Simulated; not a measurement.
# Au, a composed functional: a self-consistent calculation at fixed positions

Program: an electronic-structure code (development build), plane waves with its own PAW datasets. The cell matches entry 9013037 of the Crystallography Open Database, at 1.005 times its volume per atom.

## Input

Lengths are in Å, energies in eV and positions fractional. Keys for the starting density, mixing and convergence are left out.

```yaml
crystal:
  lattice:
    - [0.0, 2.05212317, 2.05212317]
    - [2.05212317, 0.0, 2.05212317]
    - [2.05212317, 2.05212317, 0.0]
  atoms:
    - { symbol: Au, position: [0.0, 0.0, 0.0] }
kpoints:
  mp_grid: { grid: [7, 7, 7], shift: [0.0, 0.0, 0.0] }
magnetization:
  spin_polarized: false
scf:
  occupations: { method: fermi_dirac }
  lower_state_search: "off"
hamiltonian:
  pseudopotentials: { kind: paw }
  xc:
    exchange: { pbe: { weight: 1.0, kappa: 0.692, mu: 0.1595 } }
    correlation: pbesol
basis:
  ecutwfc: 420
```

## Result

- Free energy: -13065.1691 eV per cell, -13065.1691 eV per atom (its zero depends on the PAW datasets)
- Energy extrapolated to zero smearing: -13065.1672 eV per cell
- Valence electrons: 19
- k-points at the start of the run: 20
- Spin: not polarised

Electrons near each atom are the smooth valence density's integral over a sphere (radii in Å: Au 1.40). The spheres may overlap, only waves up to 11 Å⁻¹ are summed, and the values aren't ionic charges.

| Atom | Electrons |
|---|---|
| Au 1 | 17.86 |

Long-wave Fourier components of the smooth valence density, as its integral over the cell times exp(-iG·r), in electrons:

| h k l | d, Å | Re | Im |
|---|---|---|---|
| 0 0 1 | 2.370 | 9.07 | 0.00 |
| 0 1 0 | 2.370 | 9.07 | 0.00 |
| 1 0 0 | 2.370 | 9.07 | 0.00 |
| 1 1 1 | 2.370 | 9.07 | 0.00 |
| 0 1 1 | 2.052 | 7.37 | 0.00 |
| 1 0 1 | 2.052 | 7.37 | 0.00 |
| 1 1 0 | 2.052 | 7.37 | 0.00 |
| 0 1 -1 | 1.451 | 3.45 | 0.00 |
| 1 0 -1 | 1.451 | 3.45 | 0.00 |
| 1 1 2 | 1.451 | 3.45 | 0.00 |
| 1 -1 0 | 1.451 | 3.45 | 0.00 |
| 1 2 1 | 1.451 | 3.45 | 0.00 |
| 2 1 1 | 1.451 | 3.45 | 0.00 |
| 0 1 2 | 1.238 | 1.95 | 0.00 |

This state isn't known to be the ground state.
